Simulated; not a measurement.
# NAlSe3Sc3, PBE: a self-consistent calculation at fixed positions

Program: an electronic-structure code (development build), plane waves with its own PAW datasets. The cell is a stack of two films. It was generated, and needn't be a real material.

## Input

Lengths are in Å, energies in eV and positions fractional. Keys for the starting density, mixing and convergence are left out.

```yaml
crystal:
  lattice:
    - [3.279595, -0.035087, -0.05919]
    - [1.670184, -2.860338, -0.031003]
    - [-0.267399, 0.007343, 14.822475]
  atoms:
    - { symbol: "N", position: [0.397312, 0.318856, 0.088025] }
    - { symbol: Al, position: [0.834848, 0.574992, 0.017256] }
    - { symbol: Se, position: [0.190433, 0.665986, 0.213091] }
    - { symbol: Se, position: [0.572178, 0.041954, 0.492343] }
    - { symbol: Se, position: [0.940568, 0.264099, 0.744789] }
    - { symbol: Sc, position: [0.898561, 0.37284, 0.33955] }
    - { symbol: Sc, position: [0.271035, 0.65876, 0.620229] }
    - { symbol: Sc, position: [0.572019, 0.997884, 0.889657] }
kpoints:
  mp_grid: { grid: [6, 6, 2], shift: [0.5, 0.0, 0.0] }
magnetization:
  spin_polarized: false
scf:
  occupations: { method: fermi_dirac }
  lower_state_search: "off"
hamiltonian:
  pseudopotentials: { kind: paw }
  xc: pbe
basis:
  ecutwfc: 420
```

## Result

- Free energy: -23739.4971 eV per cell, -2967.4371 eV per atom (its zero depends on the PAW datasets)
- Energy extrapolated to zero smearing: -23739.4063 eV per cell
- Valence electrons: 89
- k-points at the start of the run: 36
- Spin: not polarised

Electrons near each atom are the smooth valence density's integral over a sphere (radii in Å: N 1.02, Al 1.40, Se 1.40, Sc 1.40). The spheres may overlap, only waves up to 11 Å⁻¹ are summed, and the values aren't ionic charges.

| Atom | Electrons |
|---|---|
| N 1 | 4.73 |
| Al 2 | 2.64 |
| Se 3 | 15.08 |
| Se 4 | 15.22 |
| Se 5 | 15.29 |
| Sc 6 | 9.67 |
| Sc 7 | 9.85 |
| Sc 8 | 9.77 |

Long-wave Fourier components of the smooth valence density, as its integral over the cell times exp(-iG·r), in electrons:

| h k l | d, Å | Re | Im |
|---|---|---|---|
| 0 0 1 | 14.815 | -10.8 | 1.86 |
| 0 0 2 | 7.408 | -10.8 | -2.23 |
| 0 0 3 | 4.938 | -9.82 | 3.33 |
| 0 0 4 | 3.704 | 11.4 | 6.27 |
| 0 0 5 | 2.963 | -8.39 | 2.59 |
| 1 1 0 | 2.866 | -0.30 | 7.14 |
| 0 1 0 | 2.842 | 0.75 | -6.11 |
| 1 1 -1 | 2.831 | -11.0 | 2.62 |
| 1 0 0 | 2.813 | 0.46 | -2.71 |
| 1 1 1 | 2.797 | 12.1 | -0.63 |
| 0 1 -1 | 2.792 | -13.9 | -8.01 |
| 0 1 1 | 2.791 | 6.83 | 10.9 |
| 1 0 -1 | 2.780 | 10.4 | -3.51 |
| 1 0 1 | 2.749 | -6.61 | -3.99 |

This state isn't known to be the ground state.
